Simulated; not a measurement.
# Y3Sn5, a composed functional: a self-consistent calculation at fixed positions

Program: an electronic-structure code (development build), plane waves with its own PAW datasets. The cell is a crystal's, with a point defect. It was generated, and needn't be a real material.

## Input

Lengths are in Å, energies in eV and positions fractional. Keys for the starting density, mixing and convergence are left out.

```yaml
crystal:
  lattice:
    - [2.951445, 5.024014, -0.109418]
    - [-2.828679, 4.953135, -0.089646]
    - [-0.030508, -0.177331, 8.531463]
  atoms:
    - { symbol: "Y", position: [0.482486, 0.508929, 0.490366] }
    - { symbol: "Y", position: [0.465392, 0.044618, 0.832085] }
    - { symbol: "Y", position: [0.058561, 0.460614, 0.169055] }
    - { symbol: Sn, position: [0.178776, 0.151679, 0.494496] }
    - { symbol: Sn, position: [0.845626, 0.341776, 0.844283] }
    - { symbol: Sn, position: [0.698442, 0.138655, 0.185151] }
    - { symbol: Sn, position: [0.852448, 0.791681, 0.497785] }
    - { symbol: Sn, position: [0.199597, 0.682224, 0.858459] }
kpoints:
  mp_grid: { grid: [4, 4, 2], shift: [0.5, 0.0, 0.0] }
magnetization:
  spin_polarized: false
scf:
  occupations: { method: fermi_dirac }
  lower_state_search: "off"
hamiltonian:
  pseudopotentials: { kind: paw }
  xc: { exchange: r2scan, correlation: pbe }
basis:
  ecutwfc: 500
```

## Result

- Free energy: -41771.4821 eV per cell, -5221.4353 eV per atom (its zero depends on the PAW datasets)
- Energy extrapolated to zero smearing: -41771.3802 eV per cell
- Valence electrons: 103
- k-points at the start of the run: 16
- Spin: not polarised

Electrons near each atom are the smooth valence density's integral over a sphere (radii in Å: Y 1.40, Sn 1.40). The spheres may overlap, only waves up to 11 Å⁻¹ are summed, and the values aren't ionic charges.

| Atom | Electrons |
|---|---|
| Y 1 | 8.76 |
| Y 2 | 8.76 |
| Y 3 | 8.75 |
| Sn 4 | 12.22 |
| Sn 5 | 12.20 |
| Sn 6 | 12.21 |
| Sn 7 | 12.21 |
| Sn 8 | 12.17 |

Long-wave Fourier components of the smooth valence density, as its integral over the cell times exp(-iG·r), in electrons:

| h k l | d, Å | Re | Im |
|---|---|---|---|
| 0 0 1 | 8.526 | -5.53 | 7.63 |
| 1 0 0 | 5.053 | 9.61 | 2.59 |
| 1 1 0 | 4.984 | -1.86 | 7.74 |
| 0 1 0 | 4.947 | -2.10 | -9.85 |
| 1 0 -1 | 4.397 | -8.48 | 3.74 |
| 1 1 -1 | 4.381 | -4.49 | -0.35 |
| 0 1 -1 | 4.307 | 2.62 | -3.98 |
| 1 0 1 | 4.298 | 8.76 | 1.03 |
| 0 0 2 | 4.263 | 7.22 | 14.1 |
| 0 1 1 | 4.252 | -12.2 | -7.88 |
| 1 1 1 | 4.229 | 17.4 | 7.87 |
| 1 1 -2 | 3.307 | -11.8 | -10.5 |
| 1 0 -2 | 3.301 | -4.30 | -6.40 |
| 0 1 -2 | 3.253 | 5.70 | 12.1 |

This state isn't known to be the ground state.
